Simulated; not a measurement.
# Ru4Se8, a composed functional: a self-consistent calculation at fixed positions

Program: an electronic-structure code (development build), plane waves with its own PAW datasets. The cell is strained, with displaced atoms. It was generated, and needn't be a real material.

## Input

Lengths are in Å, energies in eV and positions fractional. Keys for the starting density, mixing and convergence are left out.

```yaml
crystal:
  lattice:
    - [5.844968, -0.041038, 0.029342]
    - [-0.041038, 5.986763, -0.022523]
    - [0.029342, -0.022523, 5.888078]
  atoms:
    - { symbol: Ru, position: [0.0502, 0.009835, 0.999141] }
    - { symbol: Ru, position: [0.485025, 0.962723, 0.487698] }
    - { symbol: Ru, position: [0.514371, 0.519983, 0.021924] }
    - { symbol: Ru, position: [0.990117, 0.52554, 0.5398] }
    - { symbol: Se, position: [0.403887, 0.412366, 0.424409] }
    - { symbol: Se, position: [0.117081, 0.626716, 0.883521] }
    - { symbol: Se, position: [0.893613, 0.115179, 0.591038] }
    - { symbol: Se, position: [0.634262, 0.921055, 0.121764] }
    - { symbol: Se, position: [0.614738, 0.628733, 0.62976] }
    - { symbol: Se, position: [0.916886, 0.352959, 0.117827] }
    - { symbol: Se, position: [0.157462, 0.881759, 0.374446] }
    - { symbol: Se, position: [0.406046, 0.117505, 0.877248] }
kpoints:
  mp_grid: { grid: [3, 3, 3], shift: [0.0, 0.0, 0.5] }
magnetization:
  spin_polarized: false
scf:
  occupations: { method: cold, width: 0.012 }
  lower_state_search: "off"
hamiltonian:
  pseudopotentials: { kind: paw }
  xc: { exchange: { rpbe: 0.68, b88: 0.32 }, correlation: pbe }
total_charge: 2
basis:
  ecutwfc: 420
```

## Result

- Free energy: -67399.4537 eV per cell, -5616.6211 eV per atom (its zero depends on the PAW datasets)
- Energy extrapolated to zero smearing: -67399.4538 eV per cell
- Valence electrons: 190
- k-points at the start of the run: 14
- Spin: not polarised

Electrons near each atom are the smooth valence density's integral over a sphere (radii in Å: Ru 1.40, Se 1.40). The spheres may overlap, only waves up to 11 Å⁻¹ are summed, and the values aren't ionic charges.

| Atom | Electrons |
|---|---|
| Ru 1 | 15.46 |
| Ru 2 | 15.73 |
| Ru 3 | 15.08 |
| Ru 4 | 15.35 |
| Se 5 | 15.24 |
| Se 6 | 15.31 |
| Se 7 | 15.01 |
| Se 8 | 15.26 |
| Se 9 | 15.58 |
| Se 10 | 15.11 |
| Se 11 | 15.60 |
| Se 12 | 15.27 |

Long-wave Fourier components of the smooth valence density, as its integral over the cell times exp(-iG·r), in electrons:

| h k l | d, Å | Re | Im |
|---|---|---|---|
| 0 1 0 | 5.986 | 3.59 | 5.38 |
| 0 0 1 | 5.888 | -2.51 | 1.98 |
| 1 0 0 | 5.844 | -2.38 | -4.99 |
| 0 1 -1 | 4.213 | 5.51 | 1.26 |
| 1 -1 0 | 4.211 | -4.75 | 2.43 |
| 0 1 1 | 4.182 | 1.73 | -12.9 |
| 1 0 1 | 4.169 | 4.06 | 0.71 |
| 1 1 0 | 4.153 | 3.67 | -8.40 |
| 1 0 -1 | 4.127 | 3.74 | -1.94 |
| 1 -1 1 | 3.445 | 7.88 | 0.30 |
| 1 -1 -1 | 3.405 | -2.65 | -3.15 |
| 1 1 1 | 3.397 | -2.22 | -5.06 |
| 1 1 -1 | 3.391 | 4.04 | 7.92 |
| 0 2 0 | 2.993 | 47.0 | -5.45 |

This state isn't known to be the ground state.
